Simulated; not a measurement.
# NdGa4, a composed functional: a self-consistent calculation at fixed positions

Program: an electronic-structure code (development build), plane waves with its own PAW datasets. The cell is a known structure type with other elements put in, at an estimated volume. It was generated, and needn't be a real material.

## Input

Lengths are in Å, energies in eV and positions fractional. Keys for the starting density, mixing and convergence are left out.

```yaml
crystal:
  lattice:
    - [0.0, 4.401198, 0.0]
    - [4.401198, 0.0, 0.0]
    - [2.200599, 2.200599, -5.328027]
  atoms:
    - { symbol: Nd, position: [0.0, 0.0, 0.0] }
    - { symbol: Ga, position: [0.38, 0.38, 0.24] }
    - { symbol: Ga, position: [0.62, 0.62, 0.76] }
    - { symbol: Ga, position: [0.75, 0.25, 0.5] }
    - { symbol: Ga, position: [0.25, 0.75, 0.5] }
kpoints:
  mp_grid: { grid: [5, 5, 4], shift: [0.5, 0.5, 0.0] }
magnetization:
  spin_polarized: false
scf:
  occupations: { method: fermi_dirac }
  lower_state_search: "off"
hamiltonian:
  pseudopotentials: { kind: paw }
  xc: { exchange: slater, correlation: pbe }
basis:
  ecutwfc: 420
```

## Result

- Free energy: -21766.7615 eV per cell, -4353.3523 eV per atom (its zero depends on the PAW datasets)
- Energy extrapolated to zero smearing: -21766.4275 eV per cell
- Valence electrons: 66
- k-points at the start of the run: 33
- Spin: not polarised

Electrons near each atom are the smooth valence density's integral over a sphere (radii in Å: Nd 1.40, Ga 1.40). The spheres may overlap, only waves up to 11 Å⁻¹ are summed, and the values aren't ionic charges.

| Atom | Electrons |
|---|---|
| Nd 1 | 11.38 |
| Ga 2 | 12.16 |
| Ga 3 | 12.16 |
| Ga 4 | 12.09 |
| Ga 5 | 12.09 |

Long-wave Fourier components of the smooth valence density, as its integral over the cell times exp(-iG·r), in electrons:

| h k l | d, Å | Re | Im |
|---|---|---|---|
| 0 0 1 | 5.328 | -10.7 | 0.00 |
| 0 1 0 | 4.068 | -6.38 | 0.00 |
| 0 1 1 | 4.068 | -6.38 | 0.00 |
| 1 0 0 | 4.068 | -6.38 | 0.00 |
| 1 0 1 | 4.068 | -6.38 | 0.00 |
| 1 1 1 | 3.112 | 6.73 | 0.00 |
| 1 -1 0 | 3.112 | 6.73 | 0.00 |
| 0 1 2 | 2.764 | 16.9 | 0.00 |
| 0 1 -1 | 2.764 | 16.9 | 0.00 |
| 1 0 2 | 2.764 | 16.9 | 0.00 |
| 1 0 -1 | 2.764 | 16.9 | 0.00 |
| 1 1 0 | 2.687 | 23.6 | 0.00 |
| 1 1 2 | 2.687 | 23.6 | 0.00 |
| 1 -1 1 | 2.687 | 23.6 | 0.00 |

This state isn't known to be the ground state.
